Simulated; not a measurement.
# Zn2F4, ωPBEh: a self-consistent calculation at fixed positions

Program: an electronic-structure code (development build), plane waves with its own PAW datasets. The cell matches entry 2103615 of the Crystallography Open Database, at 1.031 times its volume per atom.

## Input

Lengths are in Å, energies in eV and positions fractional. Keys for the starting density, mixing and convergence are left out.

```yaml
crystal:
  lattice:
    - [4.752175, 0.0, 0.0]
    - [0.0, 4.752175, 0.0]
    - [0.0, 0.0, 3.165827]
  atoms:
    - { symbol: Zn, position: [0.0, 0.0, 0.0] }
    - { symbol: Zn, position: [0.5, 0.5, 0.5] }
    - { symbol: F, position: [0.3035, 0.3035, 0.0] }
    - { symbol: F, position: [0.1965, 0.8035, 0.5] }
    - { symbol: F, position: [0.6965, 0.6965, 0.0] }
    - { symbol: F, position: [0.8035, 0.1965, 0.5] }
kpoints:
  mp_grid: { grid: [2, 2, 4], shift: [0, 0, 0] }
magnetization:
  spin_polarized: false
scf:
  occupations: { method: fermi_dirac }
hamiltonian:
  pseudopotentials: { kind: paw }
  xc: wpbeh
basis:
  ecutwfc: 420
```

## Result

The hybrid ran on the mesh above. Its free energy and density were then corrected to a 4×4×6 mesh, by adding the change that a PBE run showed between the two meshes.

- Free energy: -9875.7795 eV per cell, -1645.9633 eV per atom (its zero depends on the PAW datasets)
- Valence electrons: 52
- k-points at the start of the run: 9
- Spin: not polarised

Electrons near each atom are the smooth valence density's integral over a sphere (radii in Å: Zn 1.40, F 0.96). The spheres may overlap, only waves up to 11 Å⁻¹ are summed, and the values aren't ionic charges.

| Atom | Electrons |
|---|---|
| Zn 1 | 11.42 |
| Zn 2 | 11.42 |
| F 3 | 6.77 |
| F 4 | 6.77 |
| F 5 | 6.77 |
| F 6 | 6.77 |

Long-wave Fourier components of the smooth valence density, as its integral over the cell times exp(-iG·r), in electrons:

| h k l | d, Å | Re | Im |
|---|---|---|---|
| 1 1 0 | 3.360 | 20.1 | 0.00 |
| 1 -1 0 | 3.360 | 20.1 | 0.00 |
| 0 1 1 | 2.635 | 8.93 | 0.00 |
| 0 1 -1 | 2.635 | 8.93 | 0.00 |
| 1 0 1 | 2.635 | 8.93 | 0.00 |
| 1 0 -1 | 2.635 | 8.93 | 0.00 |
| 0 2 0 | 2.376 | 0.03 | 0.00 |
| 2 0 0 | 2.376 | 0.03 | 0.00 |
| 1 1 1 | 2.304 | -16.4 | 0.00 |
| 1 1 -1 | 2.304 | -16.4 | 0.00 |
| 1 -1 1 | 2.304 | 16.4 | 0.00 |
| 1 -1 -1 | 2.304 | 16.4 | 0.00 |
| 1 2 0 | 2.125 | 10.1 | 0.00 |
| 1 -2 0 | 2.125 | -10.1 | 0.00 |

This state isn't known to be the ground state.
